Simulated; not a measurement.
# Sn10La3Fe2, r2SCAN: a self-consistent calculation at fixed positions

Program: an electronic-structure code (development build), plane waves with its own PAW datasets. The cell is a known structure type with other elements put in, at an estimated volume. It was generated, and needn't be a real material.

## Input

Lengths are in Å, energies in eV and positions fractional. Keys for the starting density, mixing and convergence are left out.

```yaml
crystal:
  lattice:
    - [4.932509, 4.910658, 0.0]
    - [4.932509, -4.910658, 0.0]
    - [3.816105, 0.0, -8.02224]
  atoms:
    - { symbol: Sn, position: [0.6754, 0.6754, 0.5267] }
    - { symbol: Sn, position: [0.3246, 0.3246, 0.4733] }
    - { symbol: Sn, position: [0.9037, 0.9037, 0.7189] }
    - { symbol: Sn, position: [0.0963, 0.0963, 0.2811] }
    - { symbol: La, position: [0.25651, 0.74349, 0.5] }
    - { symbol: La, position: [0.74349, 0.25651, 0.5] }
    - { symbol: Sn, position: [0.4013, 0.8717, 0.7878] }
    - { symbol: Sn, position: [0.1283, 0.5987, 0.2122] }
    - { symbol: Sn, position: [0.5987, 0.1283, 0.2122] }
    - { symbol: Sn, position: [0.8717, 0.4013, 0.7878] }
    - { symbol: La, position: [0.0, 0.0, 0.0] }
    - { symbol: Fe, position: [0.63546, 0.63546, 0.82572] }
    - { symbol: Fe, position: [0.36454, 0.36454, 0.17428] }
    - { symbol: Sn, position: [0.6455, 0.6455, 0.0978] }
    - { symbol: Sn, position: [0.3545, 0.3545, 0.9022] }
kpoints:
  mp_grid: { grid: [3, 3, 3], shift: [0.5, 0.5, 0.5] }
magnetization:
  spin_polarized: false
scf:
  occupations: { method: fermi_dirac }
  lower_state_search: "off"
hamiltonian:
  pseudopotentials: { kind: paw }
  xc: r2scan
basis:
  ecutwfc: 500
```

## Result

- Free energy: -88149.2830 eV per cell, -5876.6189 eV per atom (its zero depends on the PAW datasets)
- Energy extrapolated to zero smearing: -88149.0963 eV per cell
- Valence electrons: 205
- k-points at the start of the run: 10
- Spin: not polarised

Electrons near each atom are the smooth valence density's integral over a sphere (radii in Å: Sn 1.40, La 1.40, Fe 1.40). The spheres may overlap, only waves up to 11 Å⁻¹ are summed, and the values aren't ionic charges.

| Atom | Electrons |
|---|---|
| Sn 1 | 12.34 |
| Sn 2 | 12.34 |
| Sn 3 | 12.45 |
| Sn 4 | 12.45 |
| La 5 | 8.32 |
| La 6 | 8.32 |
| Sn 7 | 12.35 |
| Sn 8 | 12.35 |
| Sn 9 | 12.35 |
| Sn 10 | 12.35 |
| La 11 | 8.34 |
| Fe 12 | 16.45 |
| Fe 13 | 16.45 |
| Sn 14 | 12.31 |
| Sn 15 | 12.31 |

Long-wave Fourier components of the smooth valence density, as its integral over the cell times exp(-iG·r), in electrons:

| h k l | d, Å | Re | Im |
|---|---|---|---|
| 0 0 1 | 8.022 | 7.44 | 0.00 |
| 0 1 0 | 6.598 | -20.5 | 0.00 |
| 1 0 0 | 6.598 | -20.5 | 0.00 |
| 0 1 1 | 6.145 | -34.6 | 0.00 |
| 1 0 1 | 6.145 | -34.6 | 0.00 |
| 1 -1 0 | 4.911 | 44.1 | 0.00 |
| 1 1 1 | 4.885 | 34.2 | 0.00 |
| 1 1 0 | 4.454 | -0.42 | 0.00 |
| 0 1 -1 | 4.449 | 20.3 | 0.00 |
| 1 0 -1 | 4.449 | 20.3 | 0.00 |
| 1 -1 1 | 4.188 | 13.8 | 0.00 |
| 1 -1 -1 | 4.188 | 13.8 | 0.00 |
| 0 1 2 | 4.046 | -2.62 | 0.00 |
| 1 0 2 | 4.046 | -2.62 | 0.00 |

This state isn't known to be the ground state.
